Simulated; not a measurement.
# F2Cu2Fe2Se2, PBE: a self-consistent calculation at fixed positions

Program: an electronic-structure code (development build), plane waves with its own PAW datasets. The cell is a known structure type with other elements put in, then strained and with its atoms displaced. It was generated, and needn't be a real material.

## Input

Lengths are in Å, energies in eV and positions fractional. Keys for the starting density, mixing and convergence are left out.

```yaml
crystal:
  lattice:
    - [3.739821, -0.065595, 0.01066]
    - [-0.065595, 3.68797, 0.055181]
    - [0.023151, 0.11984, 8.09096]
  atoms:
    - { symbol: F, position: [0.763837, 0.158603, 0.011897] }
    - { symbol: F, position: [0.29474, 0.783587, 0.00251] }
    - { symbol: Cu, position: [0.708894, 0.256743, 0.476115] }
    - { symbol: Cu, position: [0.249996, 0.662323, 0.480714] }
    - { symbol: Fe, position: [0.185542, 0.2215, 0.138499] }
    - { symbol: Fe, position: [0.781755, 0.711511, 0.842116] }
    - { symbol: Se, position: [0.2613, 0.242723, 0.669464] }
    - { symbol: Se, position: [0.725141, 0.698006, 0.312582] }
kpoints:
  mp_grid: { grid: [5, 5, 3], shift: [0.0, 0.0, 0.0] }
magnetization:
  spin_polarized: false
scf:
  occupations: { method: fermi_dirac }
  lower_state_search: "off"
hamiltonian:
  pseudopotentials: { kind: paw }
  xc: pbe
basis:
  ecutwfc: 420
```

## Result

- Free energy: -34759.2016 eV per cell, -4344.9002 eV per atom (its zero depends on the PAW datasets)
- Energy extrapolated to zero smearing: -34758.9124 eV per cell
- Valence electrons: 116
- k-points at the start of the run: 38
- Spin: not polarised

Electrons near each atom are the smooth valence density's integral over a sphere (radii in Å: F 0.96, Cu 1.40, Fe 1.40, Se 1.40). The spheres may overlap, only waves up to 11 Å⁻¹ are summed, and the values aren't ionic charges.

| Atom | Electrons |
|---|---|
| F 1 | 6.70 |
| F 2 | 6.67 |
| Cu 3 | 19.27 |
| Cu 4 | 19.23 |
| Fe 5 | 15.39 |
| Fe 6 | 14.98 |
| Se 7 | 15.31 |
| Se 8 | 15.55 |

Long-wave Fourier components of the smooth valence density, as its integral over the cell times exp(-iG·r), in electrons:

| h k l | d, Å | Re | Im |
|---|---|---|---|
| 0 0 1 | 8.088 | -17.6 | -5.16 |
| 0 0 2 | 4.044 | 20.1 | 4.91 |
| 1 0 0 | 3.738 | -0.46 | 0.34 |
| 0 1 0 | 3.685 | -8.63 | -2.28 |
| 1 0 1 | 3.402 | 11.4 | 1.15 |
| 0 1 1 | 3.392 | 14.4 | 3.83 |
| 1 0 -1 | 3.385 | 5.15 | 1.42 |
| 0 1 -1 | 3.316 | 13.4 | 2.48 |
| 0 1 2 | 2.765 | -36.0 | -14.3 |
| 1 0 2 | 2.754 | -39.9 | -8.72 |
| 1 0 -2 | 2.736 | 30.7 | -1.03 |
| 0 0 3 | 2.696 | -15.6 | -12.7 |
| 0 1 -2 | 2.684 | 33.1 | 4.42 |
| 1 -1 0 | 2.672 | 5.98 | 1.58 |

This state isn't known to be the ground state.
